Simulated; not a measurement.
# Mn2Cl4, a composed functional: a self-consistent calculation at fixed positions

Program: an electronic-structure code (development build), plane waves with its own PAW datasets. The cell is a known structure type with other elements put in, at an estimated volume. It was generated, and needn't be a real material.

## Input

Lengths are in Å, energies in eV and positions fractional. Keys for the starting density, mixing and convergence are left out.

```yaml
crystal:
  lattice:
    - [6.7600924, 0.0, 0.0]
    - [0.0, 6.08214295, 0.0]
    - [0.0, 0.0, 3.55310748]
  atoms:
    - { symbol: Mn, position: [0.0, 0.0, 0.0], spin: 4.5 }
    - { symbol: Mn, position: [0.5, 0.5, 0.5], spin: 4.5 }
    - { symbol: Cl, position: [0.359, 0.27, 0.0] }
    - { symbol: Cl, position: [0.641, 0.73, 0.0] }
    - { symbol: Cl, position: [0.859, 0.23, 0.5] }
    - { symbol: Cl, position: [0.141, 0.77, 0.5] }
kpoints:
  mp_grid: { grid: [2, 2, 3], shift: [0, 0, 0] }
magnetization:
  spin_polarized: true
scf:
  occupations: { method: fermi_dirac, width: 0.0244 }
  lower_state_search: full
hamiltonian:
  pseudopotentials: { kind: paw }
  xc:
    exchange: pbe
    correlation: pbe
    exx: { coeff: 0.167, omega: 0.15 }
basis:
  ecutwfc: 420
```

## Result

The hybrid ran on the mesh above. Its free energy and density were then corrected to a 3×3×5 mesh, by adding the change that a PBE run showed between the two meshes.

- Free energy: -12124.4068 eV per cell, -2020.7345 eV per atom (its zero depends on the PAW datasets)
- Valence electrons: 58
- Spin: collinear
- Total spin moment of the cell: about 0.0 μB

Electrons near each atom are the smooth valence density's integral over a sphere (radii in Å: Mn 1.40, Cl 1.28). The spheres may overlap, only waves up to 11 Å⁻¹ are summed, and the values aren't ionic charges. The spin moments are the program's own, from other spheres that don't overlap.

| Atom | Electrons | Spin moment, μB |
|---|---|---|
| Mn 1 | 13.84 | -4.41 |
| Mn 2 | 13.84 | 4.41 |
| Cl 3 | 6.27 | 0.05 |
| Cl 4 | 6.27 | 0.05 |
| Cl 5 | 6.27 | -0.05 |
| Cl 6 | 6.27 | -0.05 |

Long-wave Fourier components of the smooth valence density, as its integral over the cell times exp(-iG·r), in electrons:

| h k l | d, Å | Re | Im |
|---|---|---|---|
| 1 1 0 | 4.521 | 26.1 | 0.00 |
| 1 -1 0 | 4.521 | 26.1 | 0.00 |
| 2 0 0 | 3.380 | 18.8 | 0.00 |
| 1 0 1 | 3.145 | 11.5 | 0.00 |
| 1 0 -1 | 3.145 | 11.5 | 0.00 |
| 0 1 1 | 3.068 | 18.8 | 0.00 |
| 0 1 -1 | 3.068 | 18.8 | 0.00 |
| 0 2 0 | 3.041 | 6.92 | 0.00 |
| 2 1 0 | 2.954 | 13.4 | 0.00 |
| 2 -1 0 | 2.954 | -13.4 | 0.00 |
| 1 1 1 | 2.794 | -9.66 | 0.00 |
| 1 1 -1 | 2.794 | -9.66 | 0.00 |
| 1 -1 1 | 2.794 | 9.66 | 0.00 |
| 1 -1 -1 | 2.794 | 9.66 | 0.00 |

This state isn't known to be the ground state.
